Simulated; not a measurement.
# MoH2, a composed functional: a self-consistent calculation at fixed positions

Program: an electronic-structure code (development build), plane waves with its own PAW datasets. The cell is a known structure type with other elements put in, then strained and with its atoms displaced. It was generated, and needn't be a real material.

## Input

Lengths are in Å, energies in eV and positions fractional. Keys for the starting density, mixing and convergence are left out.

```yaml
crystal:
  lattice:
    - [0.011745, 2.332307, 2.332671]
    - [2.344109, 0.006253, 2.338162]
    - [2.344402, 2.338091, 0.00596]
  atoms:
    - { symbol: Mo, position: [0.046535, 0.955589, 0.947826] }
    - { symbol: H, position: [0.29062, 0.255483, 0.19736] }
    - { symbol: H, position: [0.695341, 0.774831, 0.834376] }
kpoints:
  mp_grid: { grid: [7, 7, 7], shift: [0.5, 0.5, 0.5] }
magnetization:
  spin_polarized: false
scf:
  occupations: { method: cold, width: 0.0868 }
  lower_state_search: "off"
hamiltonian:
  pseudopotentials: { kind: paw }
  xc:
    exchange: { pbe: { weight: 1.0, kappa: 0.87, mu: 0.2245 } }
    correlation: lda
basis:
  ecutwfc: 420
```

## Result

- Free energy: -5039.0258 eV per cell, -1679.6753 eV per atom (its zero depends on the PAW datasets)
- Energy extrapolated to zero smearing: -5039.0257 eV per cell
- Valence electrons: 16
- k-points at the start of the run: 172
- Spin: not polarised

Electrons near each atom are the smooth valence density's integral over a sphere (radii in Å: Mo 1.40, H 0.66). The spheres may overlap, only waves up to 11 Å⁻¹ are summed, and the values aren't ionic charges.

| Atom | Electrons |
|---|---|
| Mo 1 | 12.59 |
| H 2 | 0.73 |
| H 3 | 0.77 |

Long-wave Fourier components of the smooth valence density, as its integral over the cell times exp(-iG·r), in electrons:

| h k l | d, Å | Re | Im |
|---|---|---|---|
| 1 1 1 | 2.705 | 6.26 | 2.17 |
| 0 0 1 | 2.695 | 6.97 | 2.17 |
| 0 1 0 | 2.695 | 6.62 | 1.91 |
| 1 0 0 | 2.687 | 6.11 | -1.98 |
| 0 1 1 | 2.338 | 3.70 | 3.48 |
| 1 1 0 | 2.332 | 4.57 | -0.01 |
| 1 0 1 | 2.332 | 4.54 | 0.26 |
| 1 1 2 | 1.655 | 2.90 | 1.59 |
| 1 2 1 | 1.655 | 3.10 | 1.44 |
| 2 1 1 | 1.649 | 3.56 | -0.01 |
| 0 1 -1 | 1.649 | 3.54 | -0.14 |
| 1 0 -1 | 1.647 | 2.87 | -1.59 |
| 1 -1 0 | 1.647 | 3.08 | -1.44 |
| 1 2 2 | 1.413 | 1.42 | 1.35 |

This state isn't known to be the ground state.
